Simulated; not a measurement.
# Cd2Sn2Li4S8, r2SCAN: a self-consistent calculation at fixed positions

Program: an electronic-structure code (development build), plane waves with its own PAW datasets. The cell is a known structure type with other elements put in, at an estimated volume, with no exact symmetry. It was generated, and needn't be a real material.

## Input

Lengths are in Å, energies in eV and positions fractional. Keys for the starting density, mixing and convergence are left out.

```yaml
crystal:
  lattice:
    - [7.94127386, -0.13360566, -0.25377418]
    - [-0.11827937, 7.17112401, -0.02945358]
    - [-0.20888676, -0.02738517, 6.47488595]
  atoms:
    - { symbol: Cd, position: [0.991642, 0.851592, 0.364993] }
    - { symbol: Cd, position: [0.512958, 0.152186, 0.855498] }
    - { symbol: Sn, position: [0.495081, 0.825879, 0.344743] }
    - { symbol: Sn, position: [0.011248, 0.158979, 0.893627] }
    - { symbol: Li, position: [0.760916, 0.686128, 0.850592] }
    - { symbol: Li, position: [0.733321, 0.335184, 0.405904] }
    - { symbol: Li, position: [0.256615, 0.66905, 0.90289] }
    - { symbol: Li, position: [0.238111, 0.332196, 0.380686] }
    - { symbol: S, position: [0.985288, 0.873433, 0.790115] }
    - { symbol: S, position: [0.507834, 0.135398, 0.265566] }
    - { symbol: S, position: [0.73019, 0.666779, 0.236745] }
    - { symbol: S, position: [0.789158, 0.333368, 0.76016] }
    - { symbol: S, position: [0.269894, 0.70574, 0.274201] }
    - { symbol: S, position: [0.230055, 0.319486, 0.738044] }
    - { symbol: S, position: [0.507188, 0.832143, 0.714791] }
    - { symbol: S, position: [0.979112, 0.185997, 0.217702] }
kpoints:
  mp_grid: { grid: [3, 3, 3], shift: [0.5, 0.5, 0.5] }
magnetization:
  spin_polarized: false
scf:
  occupations: { method: fermi_dirac }
  lower_state_search: "off"
hamiltonian:
  pseudopotentials: { kind: paw }
  xc: r2scan
basis:
  ecutwfc: 500
```

## Result

- Free energy: -36692.8339 eV per cell, -2293.3021 eV per atom (its zero depends on the PAW datasets)
- Energy extrapolated to zero smearing: -36692.8339 eV per cell
- Valence electrons: 128
- k-points at the start of the run: 14
- Spin: not polarised

Electrons near each atom are the smooth valence density's integral over a sphere (radii in Å: Cd 1.40, Sn 1.40, Li 1.40, S 1.32). The spheres may overlap, only waves up to 11 Å⁻¹ are summed, and the values aren't ionic charges.

| Atom | Electrons |
|---|---|
| Cd 1 | 18.63 |
| Cd 2 | 18.66 |
| Sn 3 | 12.93 |
| Sn 4 | 12.90 |
| Li 5 | 2.86 |
| Li 6 | 2.80 |
| Li 7 | 2.56 |
| Li 8 | 2.67 |
| S 9 | 5.57 |
| S 10 | 5.45 |
| S 11 | 5.40 |
| S 12 | 5.45 |
| S 13 | 5.82 |
| S 14 | 5.41 |
| S 15 | 5.45 |
| S 16 | 5.59 |

Long-wave Fourier components of the smooth valence density, as the integral over the cell of the density times exp(-iG·r), in electrons:

| h k l | d, Å | Re | Im |
|---|---|---|---|
| 1 0 0 | 7.926 | 0.55 | 2.89 |
| 0 1 0 | 7.168 | 31.9 | 0.24 |
| 0 0 1 | 6.465 | 1.76 | -1.40 |
| 1 -1 0 | 5.408 | 0.21 | -3.99 |
| 1 1 0 | 5.229 | 0.87 | 4.76 |
| 1 0 -1 | 5.175 | -2.35 | 8.12 |
| 1 0 1 | 4.859 | -3.92 | -6.20 |
| 0 1 -1 | 4.825 | -29.0 | -24.2 |
| 0 1 1 | 4.777 | 32.5 | -25.1 |
| 1 -1 -1 | 4.224 | -5.47 | 6.70 |
| 1 1 -1 | 4.168 | 0.00 | 5.82 |
| 1 -1 1 | 4.075 | -1.81 | -3.68 |
| 1 1 1 | 3.970 | -5.88 | -9.05 |
| 2 0 0 | 3.963 | 42.3 | -0.11 |

This state isn't known to be the ground state.
